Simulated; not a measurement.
# Br16Pb8, r2SCAN: a self-consistent calculation at fixed positions

Program: an electronic-structure code (development build), plane waves with its own PAW datasets. The cell is strained, with displaced atoms. It was generated, and needn't be a real material.

## Input

Lengths are in Å, energies in eV and positions fractional. Keys for the starting density, mixing and convergence are left out.

```yaml
crystal:
  lattice:
    - [8.310824, -0.252243, -0.137958]
    - [-0.3796, 9.520446, 4.679577]
    - [-0.162006, 0.019144, 9.320558]
  atoms:
    - { symbol: Br, position: [0.801504, 0.089629, 0.073883] }
    - { symbol: Br, position: [0.847754, 0.108157, 0.597229] }
    - { symbol: Br, position: [0.154975, 0.923862, 0.411594] }
    - { symbol: Br, position: [0.147406, 0.904973, 0.922225] }
    - { symbol: Br, position: [0.355968, 0.407348, 0.44831] }
    - { symbol: Br, position: [0.345641, 0.40892, 0.913283] }
    - { symbol: Br, position: [0.636164, 0.579871, 0.063558] }
    - { symbol: Br, position: [0.601938, 0.561315, 0.557623] }
    - { symbol: Br, position: [0.477645, 0.841731, 0.181119] }
    - { symbol: Br, position: [0.444098, 0.835737, 0.682954] }
    - { symbol: Br, position: [0.510066, 0.13482, 0.301556] }
    - { symbol: Br, position: [0.525997, 0.157324, 0.797347] }
    - { symbol: Br, position: [0.998162, 0.638315, 0.317047] }
    - { symbol: Br, position: [0.97277, 0.660684, 0.81329] }
    - { symbol: Br, position: [0.027736, 0.316017, 0.237373] }
    - { symbol: Br, position: [0.009187, 0.346554, 0.704259] }
    - { symbol: Pb, position: [0.215181, 0.108661, 0.049145] }
    - { symbol: Pb, position: [0.273681, 0.099482, 0.563299] }
    - { symbol: Pb, position: [0.714123, 0.905497, 0.401167] }
    - { symbol: Pb, position: [0.695723, 0.918545, 0.970942] }
    - { symbol: Pb, position: [0.757908, 0.381858, 0.427298] }
    - { symbol: Pb, position: [0.76653, 0.431894, 0.89421] }
    - { symbol: Pb, position: [0.223544, 0.566607, 0.063231] }
    - { symbol: Pb, position: [0.220325, 0.606093, 0.600293] }
kpoints:
  mp_grid: { grid: [2, 2, 2], shift: [0.0, 0.0, 0.0] }
magnetization:
  spin_polarized: false
scf:
  occupations: { method: fermi_dirac }
  lower_state_search: "off"
hamiltonian:
  pseudopotentials: { kind: paw }
  xc: r2scan
basis:
  ecutwfc: 500
```

## Result

- Free energy: -140074.3635 eV per cell, -5836.4318 eV per atom (its zero depends on the PAW datasets)
- Energy extrapolated to zero smearing: -140074.3635 eV per cell
- Valence electrons: 224
- k-points at the start of the run: 8
- Spin: not polarised

Electrons near each atom are the smooth valence density's integral over a sphere (radii in Å: Br 1.40, Pb 1.40). The spheres may overlap, only waves up to 11 Å⁻¹ are summed, and the values aren't ionic charges.

| Atom | Electrons |
|---|---|
| Br 1 | 6.23 |
| Br 2 | 6.12 |
| Br 3 | 6.11 |
| Br 4 | 6.08 |
| Br 5 | 6.11 |
| Br 6 | 6.14 |
| Br 7 | 6.09 |
| Br 8 | 6.09 |
| Br 9 | 6.18 |
| Br 10 | 6.09 |
| Br 11 | 6.10 |
| Br 12 | 6.11 |
| Br 13 | 6.07 |
| Br 14 | 6.12 |
| Br 15 | 6.09 |
| Br 16 | 6.10 |
| Pb 17 | 11.72 |
| Pb 18 | 11.77 |
| Pb 19 | 11.75 |
| Pb 20 | 12.03 |
| Pb 21 | 11.77 |
| Pb 22 | 11.80 |
| Pb 23 | 11.77 |
| Pb 24 | 11.77 |

Long-wave Fourier components of the smooth valence density, as the integral over the cell of the density times exp(-iG·r), in electrons:

| h k l | d, Å | Re | Im |
|---|---|---|---|
| 0 1 0 | 9.497 | -0.93 | -5.44 |
| 0 1 1 | 8.373 | 2.37 | -4.86 |
| 0 0 1 | 8.356 | 0.94 | 2.17 |
| 1 0 0 | 8.295 | -3.16 | -2.95 |
| 1 -1 0 | 6.447 | -14.3 | 4.82 |
| 1 -1 -1 | 6.070 | -2.29 | 11.2 |
| 1 1 0 | 6.065 | -9.44 | -1.73 |
| 1 0 -1 | 5.896 | -3.66 | 1.14 |
| 1 0 1 | 5.878 | 7.52 | 2.41 |
| 1 1 1 | 5.730 | -3.43 | 8.88 |
| 0 2 1 | 5.243 | 14.9 | -2.27 |
| 0 1 -1 | 5.231 | 0.23 | 11.9 |
| 0 2 0 | 4.749 | 35.0 | -1.86 |
| 0 1 2 | 4.658 | 7.06 | -2.83 |

This state isn't known to be the ground state.
